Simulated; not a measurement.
# Te2Cu3O6Br2F, r2SCAN: a self-consistent calculation at fixed positions

Program: an electronic-structure code (development build), plane waves with its own PAW datasets. The cell is a crystal's, with a point defect. It was generated, and needn't be a real material.

## Input

Lengths are in Å, energies in eV and positions fractional. Keys for the starting density, mixing and convergence are left out.

```yaml
crystal:
  lattice:
    - [-8.992282, -0.112548, 0.198001]
    - [-1.677556, -3.1647, 4.607065]
    - [-1.591385, 3.115137, 4.599062]
  atoms:
    - { symbol: Te, position: [0.769656, 0.646941, 0.664256] }
    - { symbol: Te, position: [0.238688, 0.319226, 0.351216] }
    - { symbol: Cu, position: [0.638538, 0.089225, 0.093015] }
    - { symbol: Cu, position: [0.356288, 0.919517, 0.904581] }
    - { symbol: O, position: [0.639395, 0.378772, 0.780806] }
    - { symbol: O, position: [0.362133, 0.231772, 0.62347] }
    - { symbol: O, position: [0.363174, 0.597758, 0.21732] }
    - { symbol: O, position: [0.646089, 0.770278, 0.388309] }
    - { symbol: Cu, position: [0.502641, 0.484388, 0.491993] }
    - { symbol: O, position: [0.367696, 0.141303, 0.142474] }
    - { symbol: O, position: [0.634524, 0.869017, 0.835908] }
    - { symbol: Br, position: [0.856053, 0.212128, 0.207316] }
    - { symbol: Br, position: [0.152694, 0.78319, 0.793159] }
    - { symbol: F, position: [0.933909, 0.633368, 0.175174] }
kpoints:
  mp_grid: { grid: [2, 4, 4], shift: [0.5, 0.0, 0.5] }
magnetization:
  spin_polarized: false
scf:
  occupations: { method: gaussian, width: 0.0797 }
  lower_state_search: "off"
hamiltonian:
  pseudopotentials: { kind: paw }
  xc: r2scan
basis:
  ecutwfc: 500
```

## Result

- Free energy: -43681.0360 eV per cell, -3120.0740 eV per atom (its zero depends on the PAW datasets)
- Energy extrapolated to zero smearing: -43681.0269 eV per cell
- Valence electrons: 146
- k-points at the start of the run: 16
- Spin: not polarised

Electrons near each atom are the smooth valence density's integral over a sphere (radii in Å: Te 1.40, Cu 1.40, O 0.95, Br 1.40, F 0.96). The spheres may overlap, only waves up to 11 Å⁻¹ are summed, and the values aren't ionic charges.

| Atom | Electrons |
|---|---|
| Te 1 | 14.32 |
| Te 2 | 14.40 |
| Cu 3 | 18.52 |
| Cu 4 | 18.51 |
| O 5 | 5.66 |
| O 6 | 5.70 |
| O 7 | 5.65 |
| O 8 | 5.67 |
| Cu 9 | 18.26 |
| O 10 | 5.70 |
| O 11 | 5.65 |
| Br 12 | 5.95 |
| Br 13 | 5.97 |
| F 14 | 6.60 |

Long-wave Fourier components of the smooth valence density, as its integral over the cell times exp(-iG·r), in electrons:

| h k l | d, Å | Re | Im |
|---|---|---|---|
| 1 0 0 | 8.406 | -47.2 | 2.76 |
| 0 1 0 | 5.178 | -2.60 | 0.27 |
| 0 0 1 | 5.170 | 3.33 | -5.08 |
| 1 1 0 | 4.921 | -16.7 | 3.61 |
| 1 0 1 | 4.810 | -3.20 | -3.59 |
| 1 1 1 | 4.788 | 17.8 | 4.82 |
| 0 1 1 | 4.566 | 22.8 | 7.53 |
| 2 0 0 | 4.203 | -16.3 | 5.38 |
| 1 0 -1 | 4.085 | 5.97 | 5.22 |
| 1 -1 0 | 4.029 | 4.88 | -11.3 |
| 2 1 1 | 3.847 | -7.58 | 7.23 |
| 2 1 0 | 3.686 | -17.5 | -2.17 |
| 2 0 1 | 3.596 | -5.81 | -3.14 |
| 1 -1 -1 | 3.522 | -76.9 | -0.60 |

This state isn't known to be the ground state.
